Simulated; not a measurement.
# Th4Se4, PBE: a self-consistent calculation at fixed positions

Program: an electronic-structure code (development build), plane waves with its own PAW datasets. The cell is strained, with displaced atoms. It was generated, and needn't be a real material.

## Input

Lengths are in Å, energies in eV and positions fractional. Keys for the starting density, mixing and convergence are left out.

```yaml
crystal:
  lattice:
    - [-2.95106, 5.927284, 2.825277]
    - [2.967845, -3.118091, 5.976237]
    - [2.966497, 3.000437, -0.058153]
  atoms:
    - { symbol: Th, position: [0.013336, 0.009, 0.032273] }
    - { symbol: Th, position: [0.988203, 0.511033, 0.517677] }
    - { symbol: Th, position: [0.499656, 0.752655, 0.746044] }
    - { symbol: Th, position: [0.483282, 0.228457, 0.250687] }
    - { symbol: Se, position: [0.251648, 0.370491, 0.907673] }
    - { symbol: Se, position: [0.239424, 0.865383, 0.425386] }
    - { symbol: Se, position: [0.709744, 0.123079, 0.654902] }
    - { symbol: Se, position: [0.770913, 0.639432, 0.135011] }
kpoints:
  mp_grid: { grid: [3, 3, 5], shift: [0.0, 0.0, 0.5] }
magnetization:
  spin_polarized: false
scf:
  occupations: { method: fermi_dirac }
  lower_state_search: "off"
hamiltonian:
  pseudopotentials: { kind: paw }
  xc: pbe
basis:
  ecutwfc: 420
```

## Result

- Free energy: -74822.4573 eV per cell, -9352.8072 eV per atom (its zero depends on the PAW datasets)
- Energy extrapolated to zero smearing: -74822.3635 eV per cell
- Valence electrons: 112
- k-points at the start of the run: 23
- Spin: not polarised

Electrons near each atom are the smooth valence density's integral over a sphere (radii in Å: Th 1.40, Se 1.40). The spheres may overlap, only waves up to 11 Å⁻¹ are summed, and the values aren't ionic charges.

| Atom | Electrons |
|---|---|
| Th 1 | 8.60 |
| Th 2 | 8.61 |
| Th 3 | 8.60 |
| Th 4 | 8.64 |
| Se 5 | 15.31 |
| Se 6 | 15.37 |
| Se 7 | 15.33 |
| Se 8 | 15.31 |

Long-wave Fourier components of the smooth valence density, as the integral over the cell of the density times exp(-iG·r), in electrons:

| h k l | d, Å | Re | Im |
|---|---|---|---|
| 0 1 0 | 7.220 | 2.26 | 1.56 |
| 1 0 0 | 6.753 | -0.94 | -1.68 |
| 1 -1 0 | 5.497 | -2.39 | -4.95 |
| 1 1 0 | 4.511 | -5.60 | 4.32 |
| 0 0 1 | 4.034 | 0.28 | 1.62 |
| 1 0 1 | 4.018 | 1.83 | -3.82 |
| 1 -1 1 | 3.648 | 5.90 | -2.01 |
| 0 2 0 | 3.610 | -3.95 | -2.56 |
| 0 1 1 | 3.567 | -1.46 | -2.80 |
| 1 -2 0 | 3.479 | -27.4 | -1.30 |
| 0 1 -1 | 3.478 | -26.3 | -7.79 |
| 1 1 1 | 3.389 | -27.3 | 5.88 |
| 2 0 0 | 3.376 | -26.1 | -3.04 |
| 2 -1 0 | 3.317 | 5.05 | -7.05 |

This state isn't known to be the ground state.
